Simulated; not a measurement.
# Pd4Ga4, revPBE: a self-consistent calculation at fixed positions

Program: an electronic-structure code (development build), plane waves with its own PAW datasets. The cell is strained, with displaced atoms. It was generated, and needn't be a real material.

## Input

Lengths are in Å, energies in eV and positions fractional. Keys for the starting density, mixing and convergence are left out.

```yaml
crystal:
  lattice:
    - [4.69527, 0.015363, -0.072802]
    - [0.015363, 4.77741, -0.062881]
    - [-0.072802, -0.062881, 5.030347]
  atoms:
    - { symbol: Pd, position: [0.358815, 0.378146, 0.411945] }
    - { symbol: Pd, position: [0.072079, 0.620296, 0.949631] }
    - { symbol: Pd, position: [0.820789, 0.129734, 0.585334] }
    - { symbol: Pd, position: [0.631131, 0.911615, 0.092112] }
    - { symbol: Ga, position: [0.10749, 0.13521, 0.100094] }
    - { symbol: Ga, position: [0.395578, 0.879929, 0.52283] }
    - { symbol: Ga, position: [0.555275, 0.327269, 0.868595] }
    - { symbol: Ga, position: [0.909779, 0.657048, 0.434244] }
kpoints:
  mp_grid: { grid: [4, 4, 4], shift: [0.5, 0.0, 0.5] }
magnetization:
  spin_polarized: false
scf:
  occupations: { method: gaussian, width: 0.0885 }
  lower_state_search: "off"
hamiltonian:
  pseudopotentials: { kind: paw }
  xc: revpbe
basis:
  ecutwfc: 420
```

## Result

- Free energy: -43062.5041 eV per cell, -5382.8130 eV per atom (its zero depends on the PAW datasets)
- Energy extrapolated to zero smearing: -43062.4998 eV per cell
- Valence electrons: 124
- k-points at the start of the run: 32
- Spin: not polarised

Electrons near each atom are the smooth valence density's integral over a sphere (radii in Å: Pd 1.40, Ga 1.40). The spheres may overlap, only waves up to 11 Å⁻¹ are summed, and the values aren't ionic charges.

| Atom | Electrons |
|---|---|
| Pd 1 | 17.76 |
| Pd 2 | 17.51 |
| Pd 3 | 17.83 |
| Pd 4 | 17.66 |
| Ga 5 | 12.59 |
| Ga 6 | 12.55 |
| Ga 7 | 12.76 |
| Ga 8 | 12.48 |

Long-wave Fourier components of the smooth valence density, as the integral over the cell of the density times exp(-iG·r), in electrons:

| h k l | d, Å | Re | Im |
|---|---|---|---|
| 0 0 1 | 5.027 | -3.49 | -5.08 |
| 0 1 0 | 4.776 | 5.38 | -4.40 |
| 1 0 0 | 4.694 | -0.90 | 2.42 |
| 0 1 -1 | 3.508 | -4.87 | 7.53 |
| 1 0 -1 | 3.483 | 13.3 | -0.42 |
| 0 1 1 | 3.419 | 5.96 | 0.43 |
| 1 0 1 | 3.381 | -1.42 | -0.70 |
| 1 1 0 | 3.358 | -8.46 | 23.0 |
| 1 -1 0 | 3.338 | -5.48 | 5.44 |
| 1 1 -1 | 2.844 | -3.22 | -15.9 |
| 1 -1 -1 | 2.785 | -7.08 | 13.7 |
| 1 -1 1 | 2.776 | 4.89 | -16.6 |
| 1 1 1 | 2.743 | -11.5 | 19.8 |
| 0 0 2 | 2.514 | 36.3 | 0.94 |

This state isn't known to be the ground state.
